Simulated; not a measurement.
# MnRhSb, r2SCAN with spin-orbit coupling: a self-consistent calculation at fixed positions

Program: an electronic-structure code (development build), plane waves with its own PAW datasets. The cell is a known structure type with other elements put in, then strained and with its atoms displaced. It was generated, and needn't be a real material.

## Input

Lengths are in Å, energies in eV and positions fractional. Keys for the starting density, mixing and convergence are left out.

```yaml
crystal:
  lattice:
    - [-0.01598, 2.998521, 3.07805]
    - [3.028088, 0.006237, 3.055833]
    - [3.043962, 2.992179, -0.009637]
  atoms:
    - { symbol: Mn, position: [0.56003, 0.436083, 0.471281], spin: 4.5, spin_axis: [0.71314, 0.70101, -0.00226] }
    - { symbol: Rh, position: [0.231044, 0.279249, 0.252761], spin: 1, spin_axis: [0.71314, 0.70101, -0.00226] }
    - { symbol: Sb, position: [0.010515, 0.944027, 0.10999] }
kpoints:
  mp_grid: { grid: [5, 5, 5], shift: [0.5, 0.0, 0.0] }
magnetization:
  noncollinear: true
  spin_orbit: true
scf:
  occupations: { method: fermi_dirac, width: 0.0296 }
hamiltonian:
  pseudopotentials: { kind: paw_fr }
  xc: r2scan
basis:
  ecutwfc: 500
```

## Result

- Free energy: -16799.7216 eV per cell, -5599.9072 eV per atom (its zero depends on the PAW datasets)
- Energy extrapolated to zero smearing: -16799.7192 eV per cell
- Valence electrons: 47
- k-points at the start of the run: 125
- Spin: spinor wavefunctions
- Total spin moment of the cell: about (2.8, 2.7, 0.0) μB

Electrons near each atom are the smooth valence density's integral over a sphere (radii in Å: Mn 1.40, Rh 1.40, Sb 1.40). The spheres may overlap, only waves up to 11 Å⁻¹ are summed, and the values aren't ionic charges. The spin moments are the program's own, under a smooth weight round each atom that overlaps its neighbours', so an atom can show some of a neighbour's spin and they needn't add up to the total.

| Atom | Electrons | Spin moment (x, y, z), μB |
|---|---|---|
| Mn 1 | 14.37 | 2.60, 2.55, -0.01 |
| Rh 2 | 16.76 | 0.06, 0.06, 0.00 |
| Sb 3 | 13.46 | -0.05, -0.05, 0.00 |

Long-wave Fourier components of the smooth valence density, as its integral over the cell times exp(-iG·r), in electrons:

| h k l | d, Å | Re | Im |
|---|---|---|---|
| 1 0 0 | 3.522 | 0.97 | -8.52 |
| 0 0 1 | 3.512 | -3.59 | -20.5 |
| 1 1 1 | 3.498 | -0.87 | 5.79 |
| 0 1 0 | 3.488 | -3.28 | -12.8 |
| 1 1 0 | 3.072 | 8.21 | 3.52 |
| 0 1 1 | 3.044 | 6.46 | 4.99 |
| 1 0 1 | 2.992 | 5.88 | -9.21 |
| 1 0 -1 | 2.173 | 19.6 | 0.49 |
| 1 2 1 | 2.151 | 20.1 | 2.32 |
| 2 1 1 | 2.148 | 20.9 | -3.97 |
| 0 1 -1 | 2.139 | 18.3 | 6.03 |
| 1 -1 0 | 2.134 | 18.4 | -5.98 |
| 1 1 2 | 2.134 | 17.6 | -3.31 |
| 2 1 0 | 1.854 | -1.61 | 9.36 |

This state isn't known to be the ground state.
